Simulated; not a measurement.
# SmCu2GeP, r2SCAN: a self-consistent calculation at fixed positions

Program: an electronic-structure code (development build), plane waves with its own PAW datasets. The cell is a crystal's, with a point defect. It was generated, and needn't be a real material.

## Input

Lengths are in Å, energies in eV and positions fractional. Keys for the starting density, mixing and convergence are left out.

```yaml
crystal:
  lattice:
    - [-0.034832, 4.199632, 0.011804]
    - [4.144909, -0.034832, 0.012366]
    - [2.040622, 2.06864, -4.838464]
  atoms:
    - { symbol: Sm, position: [0.053534, 0.045874, 0.993621] }
    - { symbol: Cu, position: [0.720684, 0.298889, 0.481737] }
    - { symbol: Cu, position: [0.260693, 0.799148, 0.476904] }
    - { symbol: Ge, position: [0.365866, 0.387804, 0.269552] }
    - { symbol: P, position: [0.63466, 0.6159, 0.719473] }
kpoints:
  mp_grid: { grid: [5, 5, 4], shift: [0.5, 0.5, 0.0] }
magnetization:
  spin_polarized: false
scf:
  occupations: { method: gaussian, width: 0.0199 }
  lower_state_search: standard
hamiltonian:
  pseudopotentials: { kind: paw }
  xc: r2scan
basis:
  ecutwfc: 500
```

## Result

- Free energy: -26580.0280 eV per cell, -5316.0056 eV per atom (its zero depends on the PAW datasets)
- Energy extrapolated to zero smearing: -26580.0275 eV per cell
- Valence electrons: 73
- k-points at the start of the run: 51
- Spin: not polarised

Electrons near each atom are the smooth valence density's integral over a sphere (radii in Å: Sm 1.40, Cu 1.40, Ge 1.40, P 1.39). The spheres may overlap, only waves up to 11 Å⁻¹ are summed, and the values aren't ionic charges.

| Atom | Electrons |
|---|---|
| Sm 1 | 13.72 |
| Cu 2 | 19.06 |
| Cu 3 | 18.92 |
| Ge 4 | 13.40 |
| P 5 | 4.78 |

Long-wave Fourier components of the smooth valence density, as its integral over the cell times exp(-iG·r), in electrons:

| h k l | d, Å | Re | Im |
|---|---|---|---|
| 0 0 1 | 4.850 | -23.6 | -12.5 |
| 1 0 0 | 3.862 | -3.11 | -9.97 |
| 1 0 1 | 3.846 | 4.74 | 3.62 |
| 0 1 0 | 3.820 | -0.18 | -8.35 |
| 0 1 1 | 3.803 | 3.31 | 4.12 |
| 1 -1 0 | 2.975 | -7.08 | -9.70 |
| 1 1 1 | 2.925 | -10.4 | -2.30 |
| 1 0 -1 | 2.569 | 18.9 | -7.36 |
| 0 1 -1 | 2.557 | 13.9 | -7.40 |
| 1 0 2 | 2.555 | 12.9 | 1.74 |
| 0 1 2 | 2.542 | 15.2 | 2.02 |
| 1 -1 1 | 2.536 | 30.6 | 5.11 |
| 1 -1 -1 | 2.535 | 30.3 | 12.9 |
| 1 1 0 | 2.514 | 31.6 | -3.16 |

This state isn't known to be the ground state.
